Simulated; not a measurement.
# S8Cu2Yb4, RPBE: a self-consistent calculation at fixed positions

Program: an electronic-structure code (development build), plane waves with its own PAW datasets. The cell is a known structure type with other elements put in, at an estimated volume. It was generated, and needn't be a real material.

## Input

Lengths are in Å, energies in eV and positions fractional. Keys for the starting density, mixing and convergence are left out.

```yaml
crystal:
  lattice:
    - [0.0, 5.461063, 5.461063]
    - [5.461063, 0.0, 5.461063]
    - [5.461063, 5.461063, 0.0]
  atoms:
    - { symbol: S, position: [0.375, 0.375, 0.375] }
    - { symbol: S, position: [0.375, 0.875, 0.875] }
    - { symbol: S, position: [0.375, 0.375, 0.875] }
    - { symbol: S, position: [0.875, 0.375, 0.875] }
    - { symbol: S, position: [0.875, 0.375, 0.375] }
    - { symbol: S, position: [0.875, 0.875, 0.875] }
    - { symbol: S, position: [0.375, 0.875, 0.375] }
    - { symbol: S, position: [0.875, 0.875, 0.375] }
    - { symbol: Cu, position: [0.0, 0.0, 0.0] }
    - { symbol: Cu, position: [0.25, 0.25, 0.25] }
    - { symbol: Yb, position: [0.625, 0.625, 0.625] }
    - { symbol: Yb, position: [0.125, 0.625, 0.625] }
    - { symbol: Yb, position: [0.625, 0.625, 0.125] }
    - { symbol: Yb, position: [0.625, 0.125, 0.625] }
kpoints:
  mp_grid: { grid: [3, 3, 3], shift: [0.0, 0.0, 0.0] }
magnetization:
  spin_polarized: false
scf:
  occupations: { method: fermi_dirac, width: 0.0139 }
  lower_state_search: "off"
hamiltonian:
  pseudopotentials: { kind: paw }
  xc: rpbe
basis:
  ecutwfc: 420
```

## Result

- Free energy: -75749.4461 eV per cell, -5410.6747 eV per atom (its zero depends on the PAW datasets)
- Energy extrapolated to zero smearing: -75749.4288 eV per cell
- Valence electrons: 182
- k-points at the start of the run: 4
- Spin: not polarised

Electrons near each atom are the smooth valence density's integral over a sphere (radii in Å: S 1.32, Cu 1.40, Yb 1.40). The spheres may overlap, only waves up to 11 Å⁻¹ are summed, and the values aren't ionic charges.

| Atom | Electrons |
|---|---|
| S 1 | 5.35 |
| S 2 | 5.35 |
| S 3 | 5.35 |
| S 4 | 5.35 |
| S 5 | 5.35 |
| S 6 | 5.35 |
| S 7 | 5.35 |
| S 8 | 5.35 |
| Cu 9 | 18.43 |
| Cu 10 | 18.43 |
| Yb 11 | 22.03 |
| Yb 12 | 22.03 |
| Yb 13 | 22.03 |
| Yb 14 | 22.03 |

Long-wave Fourier components of the smooth valence density, as its integral over the cell times exp(-iG·r), in electrons:

| h k l | d, Å | Re | Im |
|---|---|---|---|
| 0 0 1 | 6.306 | -12.7 | 12.7 |
| 0 1 0 | 6.306 | -12.7 | 12.7 |
| 1 0 0 | 6.306 | -12.7 | 12.7 |
| 1 1 1 | 6.306 | -12.7 | -12.7 |
| 0 1 -1 | 3.862 | 31.7 | 0.00 |
| 1 0 -1 | 3.862 | 31.7 | 0.00 |
| 1 1 2 | 3.862 | 31.7 | 0.00 |
| 1 -1 0 | 3.862 | 31.7 | 0.00 |
| 1 2 1 | 3.862 | 31.7 | 0.00 |
| 2 1 1 | 3.862 | 31.7 | 0.00 |
| 1 1 -1 | 3.293 | 39.4 | -39.4 |
| 1 2 0 | 3.293 | 39.4 | 39.4 |
| 2 1 0 | 3.293 | 39.4 | 39.4 |
| 2 2 1 | 3.293 | 39.4 | -39.4 |

This state isn't known to be the ground state.
